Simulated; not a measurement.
# HgSnCu2S4, PBEsol with spin-orbit coupling: a self-consistent calculation at fixed positions

Program: an electronic-structure code (development build), plane waves with its own PAW datasets. The cell is strained, with displaced atoms. It was generated, and needn't be a real material.

## Input

Lengths are in Å, energies in eV and positions fractional. Keys for the starting density, mixing and convergence are left out.

```yaml
crystal:
  lattice:
    - [-0.080657, 5.597098, -0.01932]
    - [5.552758, -0.080657, 0.022586]
    - [2.714071, 2.777021, -5.33316]
  atoms:
    - { symbol: Hg, position: [0.017137, 0.063914, 0.937641] }
    - { symbol: Sn, position: [0.474273, 0.578047, 0.021965] }
    - { symbol: Cu, position: [0.173491, 0.765636, 0.498078] }
    - { symbol: Cu, position: [0.780126, 0.288588, 0.480305] }
    - { symbol: S, position: [0.618507, 0.576831, 0.307122] }
    - { symbol: S, position: [0.455248, 0.933816, 0.687299] }
    - { symbol: S, position: [0.119474, 0.102919, 0.264213] }
    - { symbol: S, position: [0.858351, 0.398675, 0.757906] }
kpoints:
  mp_grid: { grid: [4, 4, 4], shift: [0.5, 0.0, 0.0] }
magnetization:
  noncollinear: true
  spin_orbit: true
scf:
  occupations: { method: fermi_dirac, width: 0.0406 }
hamiltonian:
  pseudopotentials: { kind: paw_fr }
  xc: pbesol
total_charge: -1
basis:
  ecutwfc: 420
```

## Result

- Free energy: -36368.6849 eV per cell, -4546.0856 eV per atom (its zero depends on the PAW datasets)
- Energy extrapolated to zero smearing: -36368.6714 eV per cell
- Valence electrons: 97
- k-points at the start of the run: 32
- Spin: spinor wavefunctions, with every site's spin moment under 0.01 μB

Electrons near each atom are the smooth valence density's integral over a sphere (radii in Å: Hg 1.40, Sn 1.40, Cu 1.40, S 1.32). The spheres may overlap, only waves up to 11 Å⁻¹ are summed, and the values aren't ionic charges.

| Atom | Electrons |
|---|---|
| Hg 1 | 18.83 |
| Sn 2 | 12.45 |
| Cu 3 | 18.95 |
| Cu 4 | 19.18 |
| S 5 | 5.59 |
| S 6 | 5.52 |
| S 7 | 5.62 |
| S 8 | 5.70 |

Long-wave Fourier components of the smooth valence density, as its integral over the cell times exp(-iG·r), in electrons:

| h k l | d, Å | Re | Im |
|---|---|---|---|
| 0 0 1 | 5.335 | -11.1 | 2.44 |
| 1 0 1 | 4.969 | -4.20 | 0.89 |
| 1 0 0 | 4.941 | 15.1 | 0.27 |
| 0 1 0 | 4.941 | 3.17 | -2.31 |
| 0 1 1 | 4.908 | 7.69 | 5.27 |
| 1 -1 0 | 3.999 | -7.36 | -1.17 |
| 1 1 1 | 3.885 | -7.06 | -9.71 |
| 1 -1 1 | 3.216 | 43.9 | 12.5 |
| 1 -1 -1 | 3.183 | 46.8 | 22.8 |
| 1 1 0 | 3.142 | 45.7 | -19.7 |
| 1 1 2 | 3.139 | 49.3 | 13.0 |
| 1 0 2 | 3.011 | 6.11 | 10.5 |
| 0 1 -1 | 3.006 | 4.20 | -8.02 |
| 1 0 -1 | 2.992 | -4.93 | -8.53 |

This state isn't known to be the ground state.
